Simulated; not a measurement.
# Pt2CdSr2, PBE: a self-consistent calculation at fixed positions

Program: an electronic-structure code (development build), plane waves with its own PAW datasets. The cell is strained, with displaced atoms. It was generated, and needn't be a real material.

## Input

Lengths are in Å, energies in eV and positions fractional. Keys for the starting density, mixing and convergence are left out.

```yaml
crystal:
  lattice:
    - [-2.302719, 3.052462, 4.66074]
    - [4.621677, -0.018462, 0.019986]
    - [2.278688, 3.007822, -4.643829]
  atoms:
    - { symbol: Pt, position: [0.725463, 0.510883, 0.722846] }
    - { symbol: Pt, position: [0.279178, 0.498045, 0.287047] }
    - { symbol: Cd, position: [0.002742, 0.005696, 0.9929] }
    - { symbol: Sr, position: [0.6987, 0.200773, 0.293429] }
    - { symbol: Sr, position: [0.298474, 0.802032, 0.694111] }
kpoints:
  mp_grid: { grid: [4, 4, 4], shift: [0.0, 0.0, 0.0] }
magnetization:
  spin_polarized: false
scf:
  occupations: { method: fermi_dirac }
  lower_state_search: "off"
hamiltonian:
  pseudopotentials: { kind: paw }
  xc: pbe
basis:
  ecutwfc: 420
```

## Result

- Free energy: -40392.6468 eV per cell, -8078.5294 eV per atom (its zero depends on the PAW datasets)
- Energy extrapolated to zero smearing: -40392.6073 eV per cell
- Valence electrons: 76
- k-points at the start of the run: 36
- Spin: not polarised

Electrons near each atom are the smooth valence density's integral over a sphere (radii in Å: Pt 1.40, Cd 1.40, Sr 1.40). The spheres may overlap, only waves up to 11 Å⁻¹ are summed, and the values aren't ionic charges.

| Atom | Electrons |
|---|---|
| Pt 1 | 16.91 |
| Pt 2 | 16.90 |
| Cd 3 | 18.79 |
| Sr 4 | 8.05 |
| Sr 5 | 8.05 |

Long-wave Fourier components of the smooth valence density, as its integral over the cell times exp(-iG·r), in electrons:

| h k l | d, Å | Re | Im |
|---|---|---|---|
| 1 0 0 | 5.094 | 7.63 | -0.27 |
| 0 0 1 | 5.068 | 6.65 | 0.78 |
| 1 0 -1 | 4.662 | 34.8 | -0.21 |
| 0 1 0 | 4.155 | -7.57 | 0.16 |
| 1 -1 -1 | 4.127 | -7.66 | -1.73 |
| 1 -1 0 | 3.689 | 9.01 | 0.15 |
| 0 1 1 | 3.661 | 7.79 | -0.45 |
| 1 0 1 | 3.030 | 2.45 | 1.76 |
| 0 1 -1 | 2.898 | 25.3 | -1.39 |
| 1 1 0 | 2.894 | 22.9 | -0.82 |
| 2 -1 -1 | 2.888 | 24.0 | -0.55 |
| 1 -1 -2 | 2.865 | 24.1 | -1.04 |
| 2 0 -1 | 2.772 | 16.7 | -1.15 |
| 1 0 -2 | 2.759 | 14.7 | -2.02 |

This state isn't known to be the ground state.
